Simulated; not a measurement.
# Rh4Lu2, r2SCAN: a self-consistent calculation at fixed positions

Program: an electronic-structure code (development build), plane waves with its own PAW datasets. The cell matches entry 1523661 of the Crystallography Open Database, at 1.056 times its volume per atom.

## Input

Lengths are in Å, energies in eV and positions fractional. Keys for the starting density, mixing and convergence are left out.

```yaml
crystal:
  lattice:
    - [0.0, 3.744368, 3.744368]
    - [3.744368, 0.0, 3.744368]
    - [3.744368, 3.744368, 0.0]
  atoms:
    - { symbol: Rh, position: [0.625, 0.625, 0.625] }
    - { symbol: Rh, position: [0.125, 0.625, 0.625] }
    - { symbol: Rh, position: [0.625, 0.625, 0.125] }
    - { symbol: Rh, position: [0.625, 0.125, 0.625] }
    - { symbol: Lu, position: [0.0, 0.0, 0.0] }
    - { symbol: Lu, position: [0.25, 0.25, 0.25] }
kpoints:
  mp_grid: { grid: [4, 4, 4], shift: [0.0, 0.0, 0.0] }
magnetization:
  spin_polarized: false
scf:
  occupations: { method: fermi_dirac, width: 0.102 }
  lower_state_search: "off"
hamiltonian:
  pseudopotentials: { kind: paw }
  xc: r2scan
basis:
  ecutwfc: 500
```

## Result

- Free energy: -55153.1546 eV per cell, -9192.1924 eV per atom (its zero depends on the PAW datasets)
- Energy extrapolated to zero smearing: -55153.0740 eV per cell
- Valence electrons: 118
- k-points at the start of the run: 8
- Spin: not polarised

Electrons near each atom are the smooth valence density's integral over a sphere (radii in Å: Rh 1.40, Lu 1.40). The spheres may overlap, only waves up to 11 Å⁻¹ are summed, and the values aren't ionic charges.

| Atom | Electrons |
|---|---|
| Rh 1 | 16.44 |
| Rh 2 | 16.44 |
| Rh 3 | 16.44 |
| Rh 4 | 16.44 |
| Lu 5 | 22.90 |
| Lu 6 | 22.90 |

Long-wave Fourier components of the smooth valence density, as the integral over the cell of the density times exp(-iG·r), in electrons:

| h k l | d, Å | Re | Im |
|---|---|---|---|
| 0 0 1 | 4.324 | 1.26 | -1.26 |
| 0 1 0 | 4.324 | 1.26 | -1.26 |
| 1 0 0 | 4.324 | 1.26 | -1.26 |
| 1 1 1 | 4.324 | 1.26 | 1.26 |
| 0 1 -1 | 2.648 | 31.6 | 0.00 |
| 1 0 -1 | 2.648 | 31.6 | 0.00 |
| 1 1 2 | 2.648 | 31.6 | 0.00 |
| 1 2 1 | 2.648 | 31.6 | 0.00 |
| 1 -1 0 | 2.648 | 31.6 | 0.00 |
| 2 1 1 | 2.648 | 31.6 | 0.00 |
| 0 1 2 | 2.258 | 25.3 | 25.3 |
| 0 2 1 | 2.258 | 25.3 | 25.3 |
| 1 0 2 | 2.258 | 25.3 | 25.3 |
| 1 1 -1 | 2.258 | 25.3 | -25.3 |

This state isn't known to be the ground state.
